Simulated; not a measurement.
# SeRb2Cl6, r2SCAN: a self-consistent calculation at fixed positions

Program: an electronic-structure code (development build), plane waves with its own PAW datasets. The cell is strained, with displaced atoms. It was generated, and needn't be a real material.

## Input

Lengths are in Å, energies in eV and positions fractional. Keys for the starting density, mixing and convergence are left out.

```yaml
crystal:
  lattice:
    - [0.001087, 4.847236, 4.827349]
    - [4.866969, -0.006658, 4.835095]
    - [4.870122, 4.858134, -0.009811]
  atoms:
    - { symbol: Se, position: [0.008387, 0.978335, 0.010906] }
    - { symbol: Rb, position: [0.249307, 0.252187, 0.260357] }
    - { symbol: Rb, position: [0.742408, 0.748685, 0.755426] }
    - { symbol: Cl, position: [0.757756, 0.232878, 0.259996] }
    - { symbol: Cl, position: [0.237611, 0.765452, 0.241659] }
    - { symbol: Cl, position: [0.231481, 0.761715, 0.766532] }
    - { symbol: Cl, position: [0.761453, 0.242871, 0.770529] }
    - { symbol: Cl, position: [0.244171, 0.24338, 0.767029] }
    - { symbol: Cl, position: [0.765159, 0.759053, 0.2351] }
kpoints:
  mp_grid: { grid: [3, 3, 3], shift: [0.0, 0.0, 0.0] }
magnetization:
  spin_polarized: false
scf:
  occupations: { method: tetrahedron }
  lower_state_search: "off"
hamiltonian:
  pseudopotentials: { kind: paw }
  xc: r2scan
basis:
  ecutwfc: 500
```

## Result

- Free energy: -18546.5691 eV per cell, -2060.7299 eV per atom (its zero depends on the PAW datasets)
- Valence electrons: 76
- k-points at the start of the run: 14
- Spin: not polarised

Electrons near each atom are the smooth valence density's integral over a sphere (radii in Å: Se 1.40, Rb 1.40, Cl 1.28). The spheres may overlap, only waves up to 11 Å⁻¹ are summed, and the values aren't ionic charges.

| Atom | Electrons |
|---|---|
| Se 1 | 15.17 |
| Rb 2 | 7.46 |
| Rb 3 | 7.46 |
| Cl 4 | 6.22 |
| Cl 5 | 6.28 |
| Cl 6 | 6.27 |
| Cl 7 | 6.25 |
| Cl 8 | 6.23 |
| Cl 9 | 6.27 |

Long-wave Fourier components of the smooth valence density, as the integral over the cell of the density times exp(-iG·r), in electrons:

| h k l | d, Å | Re | Im |
|---|---|---|---|
| 0 0 1 | 5.613 | 16.0 | -0.94 |
| 0 1 0 | 5.609 | 16.0 | 1.62 |
| 1 1 1 | 5.598 | 16.0 | -0.01 |
| 1 0 0 | 5.596 | 16.1 | -0.65 |
| 0 1 1 | 4.868 | 11.3 | 1.43 |
| 1 0 1 | 4.856 | 11.3 | -1.86 |
| 1 1 0 | 4.836 | 11.3 | 1.50 |
| 1 1 2 | 3.439 | 12.9 | 0.01 |
| 1 -1 0 | 3.436 | 12.8 | -2.42 |
| 0 1 -1 | 3.433 | 12.7 | 3.52 |
| 1 0 -1 | 3.432 | 13.0 | 0.47 |
| 1 2 1 | 3.430 | 12.7 | 1.28 |
| 2 1 1 | 3.421 | 12.9 | 0.65 |
| 0 1 2 | 2.935 | 11.7 | 0.02 |

This state isn't known to be the ground state.
